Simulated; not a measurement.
# LuRb2O4Br, a composed functional: a self-consistent calculation at fixed positions

Program: an electronic-structure code (development build), plane waves with its own PAW datasets. The cell is a known structure type with other elements put in, at an estimated volume, with no exact symmetry. It was generated, and needn't be a real material.

## Input

Lengths are in Å, energies in eV and positions fractional. Keys for the starting density, mixing and convergence are left out.

```yaml
crystal:
  lattice:
    - [4.01295245, 0.01556884, -0.04600266]
    - [0.01556884, 4.12056861, -0.00252749]
    - [-0.10923483, -0.00600178, 9.23256897]
  atoms:
    - { symbol: Lu, position: [0.001603, 0.011312, 0.99393] }
    - { symbol: Rb, position: [0.497713, 0.497991, 0.729757] }
    - { symbol: Rb, position: [0.491987, 0.489733, 0.27498] }
    - { symbol: O, position: [0.503979, 0.996399, 0.851743] }
    - { symbol: O, position: [0.992903, 0.500621, 0.855447] }
    - { symbol: O, position: [0.503953, 0.007765, 0.143227] }
    - { symbol: O, position: [0.997931, 0.498154, 0.146528] }
    - { symbol: Br, position: [0.992081, 0.004757, 0.499753] }
kpoints:
  mp_grid: { grid: [5, 5, 2], shift: [0.0, 0.0, 0.0] }
magnetization:
  spin_polarized: false
scf:
  occupations: { method: methfessel_paxton, width: 0.2003 }
  lower_state_search: "off"
hamiltonian:
  pseudopotentials: { kind: paw }
  xc: { exchange: { rpbe: 0.29, rpw86: 0.71 }, correlation: pbe }
basis:
  ecutwfc: 420
```

## Result

- Free energy: -26471.2263 eV per cell, -3308.9033 eV per atom (its zero depends on the PAW datasets)
- Energy extrapolated to zero smearing: -26471.2221 eV per cell
- Valence electrons: 74
- k-points at the start of the run: 26
- Spin: not polarised

Electrons near each atom are the smooth valence density's integral over a sphere (radii in Å: Lu 1.40, Rb 1.40, O 0.95, Br 1.40). The spheres may overlap, only waves up to 11 Å⁻¹ are summed, and the values aren't ionic charges.

| Atom | Electrons |
|---|---|
| Lu 1 | 22.72 |
| Rb 2 | 7.69 |
| Rb 3 | 7.66 |
| O 4 | 5.49 |
| O 5 | 5.49 |
| O 6 | 5.46 |
| O 7 | 5.45 |
| Br 8 | 5.94 |

Long-wave Fourier components of the smooth valence density, as its integral over the cell times exp(-iG·r), in electrons:

| h k l | d, Å | Re | Im |
|---|---|---|---|
| 0 0 1 | 9.231 | 29.2 | 1.00 |
| 0 0 2 | 4.615 | 7.89 | 1.91 |
| 0 1 0 | 4.120 | 12.7 | -2.16 |
| 1 0 0 | 4.012 | 12.6 | 0.21 |
| 0 1 -1 | 3.764 | 17.2 | -2.11 |
| 0 1 1 | 3.761 | 16.1 | -0.47 |
| 1 0 -1 | 3.711 | 16.9 | -0.56 |
| 1 0 1 | 3.649 | 16.2 | 0.55 |
| 0 0 3 | 3.077 | 1.25 | 1.59 |
| 0 1 -2 | 3.075 | 28.7 | -1.98 |
| 0 1 2 | 3.072 | 28.3 | -0.01 |
| 1 0 -2 | 3.063 | 28.6 | -1.08 |
| 1 0 2 | 2.994 | 27.9 | 1.29 |
| 1 1 0 | 2.885 | 9.92 | -0.70 |

This state isn't known to be the ground state.
